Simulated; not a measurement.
# Cu2Te2, r2SCAN +U: a self-consistent calculation at fixed positions

Program: an electronic-structure code (development build), plane waves with its own PAW datasets. The cell is a known structure type with other elements put in, at an estimated volume. It was generated, and needn't be a real material.

## Input

Lengths are in Å, energies in eV and positions fractional. Keys for the starting density, mixing and convergence are left out.

```yaml
crystal:
  lattice:
    - [5.66417592, 2.83208796, 2.83208796]
    - [2.83208796, 5.66417592, 2.83208796]
    - [2.83208796, 2.83208796, 5.66417592]
  atoms:
    - { symbol: Cu, position: [0.0, 0.0, 0.0], spin: 1.0 }
    - { symbol: Cu, position: [0.5, 0.5, 0.5], spin: 1.0 }
    - { symbol: Te, position: [0.25, 0.25, 0.25] }
    - { symbol: Te, position: [0.75, 0.75, 0.75] }
kpoints:
  mp_grid: { grid: [5, 5, 5], shift: [0.0, 0.0, 0.0] }
magnetization:
  spin_polarized: true
scf:
  occupations: { method: fermi_dirac, width: 0.0201 }
hamiltonian:
  pseudopotentials: { kind: paw }
  xc: r2scan
  hubbard:
    projectors: all-electron-ortho-atomic
    sites: [{ species: Cu, l: d, u_eff: 3.62 }]
basis:
  ecutwfc: 500
```

## Result

- Free energy: -27251.1264 eV per cell, -6812.7816 eV per atom (its zero depends on the PAW datasets)
- Energy extrapolated to zero smearing: -27251.1253 eV per cell
- Valence electrons: 70
- k-points at the start of the run: 19
- Spin: collinear, with every site's spin moment under 0.01 μB

Electrons near each atom are the smooth valence density's integral over a sphere (radii in Å: Cu 1.40, Te 1.40). The spheres may overlap, only waves up to 11 Å⁻¹ are summed, and the values aren't ionic charges.

| Atom | Electrons |
|---|---|
| Cu 1 | 18.21 |
| Cu 2 | 18.21 |
| Te 3 | 14.05 |
| Te 4 | 14.05 |

Long-wave Fourier components of the smooth valence density, as the integral over the cell of the density times exp(-iG·r), in electrons:

| h k l | d, Å | Re | Im |
|---|---|---|---|
| 1 0 1 | 3.270 | 10.2 | 0.00 |
| 1 1 0 | 3.270 | 10.2 | 0.00 |
| 0 1 1 | 3.270 | 10.2 | 0.00 |
| 2 2 2 | 3.270 | 10.2 | 0.00 |
| 1 1 2 | 2.832 | 46.1 | 0.00 |
| 1 2 1 | 2.832 | 46.1 | 0.00 |
| 2 1 1 | 2.832 | 46.1 | 0.00 |
| 0 1 -1 | 2.003 | 34.9 | 0.00 |
| 1 0 -1 | 2.003 | 34.9 | 0.00 |
| 1 -1 0 | 2.003 | 34.9 | 0.00 |
| 2 3 3 | 2.003 | 34.9 | 0.00 |
| 3 3 2 | 2.003 | 34.9 | 0.00 |
| 3 2 3 | 2.003 | 34.9 | 0.00 |
| 0 0 2 | 1.708 | 10.5 | 0.00 |

This state isn't known to be the ground state.
